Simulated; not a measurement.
# LaOs2, r2SCAN: a self-consistent calculation at fixed positions

Program: an electronic-structure code (development build), plane waves with its own PAW datasets. The cell is a known structure type with other elements put in, at an estimated volume. It was generated, and needn't be a real material.

## Input

Lengths are in Å, energies in eV and positions fractional. Keys for the starting density, mixing and convergence are left out.

```yaml
crystal:
  lattice:
    - [0.0, 4.10305797, 0.0]
    - [4.10305797, 0.0, 0.0]
    - [2.05152948, 2.05152948, -4.82853889]
  atoms:
    - { symbol: La, position: [0.0, 0.0, 0.0] }
    - { symbol: Os, position: [0.75, 0.25, 0.5] }
    - { symbol: Os, position: [0.25, 0.75, 0.5] }
kpoints:
  mp_grid: { grid: [5, 5, 4], shift: [0.0, 0.0, 0.5] }
magnetization:
  spin_polarized: false
scf:
  occupations: { method: gaussian, width: 0.0231 }
  lower_state_search: "off"
hamiltonian:
  pseudopotentials: { kind: paw }
  xc: r2scan
basis:
  ecutwfc: 500
```

## Result

- Free energy: -29056.5712 eV per cell, -9685.5237 eV per atom (its zero depends on the PAW datasets)
- Energy extrapolated to zero smearing: -29056.5705 eV per cell
- Valence electrons: 43
- k-points at the start of the run: 30
- Spin: not polarised

Electrons near each atom are the smooth valence density's integral over a sphere (radii in Å: La 1.40, Os 1.40). The spheres may overlap, only waves up to 11 Å⁻¹ are summed, and the values aren't ionic charges.

| Atom | Electrons |
|---|---|
| La 1 | 8.21 |
| Os 2 | 14.55 |
| Os 3 | 14.55 |

Long-wave Fourier components of the smooth valence density, as its integral over the cell times exp(-iG·r), in electrons:

| h k l | d, Å | Re | Im |
|---|---|---|---|
| 0 0 1 | 4.829 | -18.4 | 0.00 |
| 0 1 0 | 3.776 | 5.55 | 0.00 |
| 0 1 1 | 3.776 | 5.55 | 0.00 |
| 1 0 0 | 3.776 | 5.55 | 0.00 |
| 1 0 1 | 3.776 | 5.55 | 0.00 |
| 1 1 1 | 2.901 | -13.7 | 0.00 |
| 1 -1 0 | 2.901 | -13.7 | 0.00 |
| 0 1 2 | 2.533 | 2.81 | 0.00 |
| 0 1 -1 | 2.533 | 2.81 | 0.00 |
| 1 0 2 | 2.533 | 2.81 | 0.00 |
| 1 0 -1 | 2.533 | 2.81 | 0.00 |
| 1 1 0 | 2.487 | 17.2 | 0.00 |
| 1 1 2 | 2.487 | 17.2 | 0.00 |
| 1 -1 1 | 2.487 | 17.2 | 0.00 |

This state isn't known to be the ground state.
